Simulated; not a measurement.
# PrO3Ba, PBE +U with spin-orbit coupling: a self-consistent calculation at fixed positions

Program: an electronic-structure code (development build), plane waves with its own PAW datasets. The cell is a known structure type with other elements put in, at an estimated volume. It was generated, and needn't be a real material.

## Input

Lengths are in Å, energies in eV and positions fractional. Keys for the starting density, mixing and convergence are left out.

```yaml
crystal:
  lattice:
    - [4.52643196, 0.0, 0.0]
    - [0.0, 4.52643196, 0.0]
    - [0.0, 0.0, 4.52643196]
  atoms:
    - { symbol: Pr, position: [0.0, 0.0, 0.0] }
    - { symbol: O, position: [0.5, 0.0, 0.0] }
    - { symbol: O, position: [0.0, 0.5, 0.0] }
    - { symbol: O, position: [0.0, 0.0, 0.5] }
    - { symbol: Ba, position: [0.5, 0.5, 0.5] }
kpoints:
  mp_grid: { grid: [4, 4, 4], shift: [0.5, 0.5, 0.5] }
magnetization:
  noncollinear: true
  spin_orbit: true
scf:
  occupations: { method: fermi_dirac, width: 0.0729 }
hamiltonian:
  pseudopotentials: { kind: paw_fr }
  xc: pbe
  hubbard:
    projectors: all-electron-ortho-atomic
    sites: [{ species: Pr, l: f, u_eff: 6.39 }]
basis:
  ecutwfc: 420
```

## Result

- Free energy: -14601.3919 eV per cell, -2920.2784 eV per atom (its zero depends on the PAW datasets)
- Energy extrapolated to zero smearing: -14601.3753 eV per cell
- Valence electrons: 41
- k-points at the start of the run: 32 (the crystal's symmetry wasn't imposed)
- Spin: spinor wavefunctions, with every site's spin moment under 0.01 μB

Electrons near each atom are the smooth valence density's integral over a sphere (radii in Å: Pr 1.40, O 0.95, Ba 1.40). The spheres may overlap, only waves up to 11 Å⁻¹ are summed, and the values aren't ionic charges.

| Atom | Electrons |
|---|---|
| Pr 1 | 10.58 |
| O 2 | 5.62 |
| O 3 | 5.62 |
| O 4 | 5.62 |
| Ba 5 | 7.28 |

Eigenvalues of the Hubbard occupation matrices (spin and orbital together):

- Pr 1 4f: 0.00 0.00 0.02 0.02 0.02 0.02 0.03 0.03 0.05 0.05 0.06 0.06 0.81 0.81

Long-wave Fourier components of the smooth valence density, as the integral over the cell of the density times exp(-iG·r), in electrons:

| h k l | d, Å | Re | Im |
|---|---|---|---|
| 0 0 1 | 4.526 | 8.11 | 0.00 |
| 0 1 0 | 4.526 | 8.11 | 0.00 |
| 1 0 0 | 4.526 | 8.11 | 0.00 |
| 0 1 1 | 3.201 | 5.10 | 0.00 |
| 0 1 -1 | 3.201 | 5.10 | 0.00 |
| 1 0 1 | 3.201 | 5.10 | 0.00 |
| 1 0 -1 | 3.201 | 5.10 | 0.00 |
| 1 1 0 | 3.201 | 5.10 | 0.00 |
| 1 -1 0 | 3.201 | 5.10 | 0.00 |
| 1 1 1 | 2.613 | -10.4 | 0.00 |
| 1 1 -1 | 2.613 | -10.4 | 0.00 |
| 1 -1 1 | 2.613 | -10.4 | 0.00 |
| 1 -1 -1 | 2.613 | -10.4 | 0.00 |
| 0 0 2 | 2.263 | 15.6 | 0.00 |

A later search on this cell and these settings reached a state 204 meV per atom lower, so the state above isn't the ground state. An open f shell has many self-consistent states, and a run often ends in a higher one.
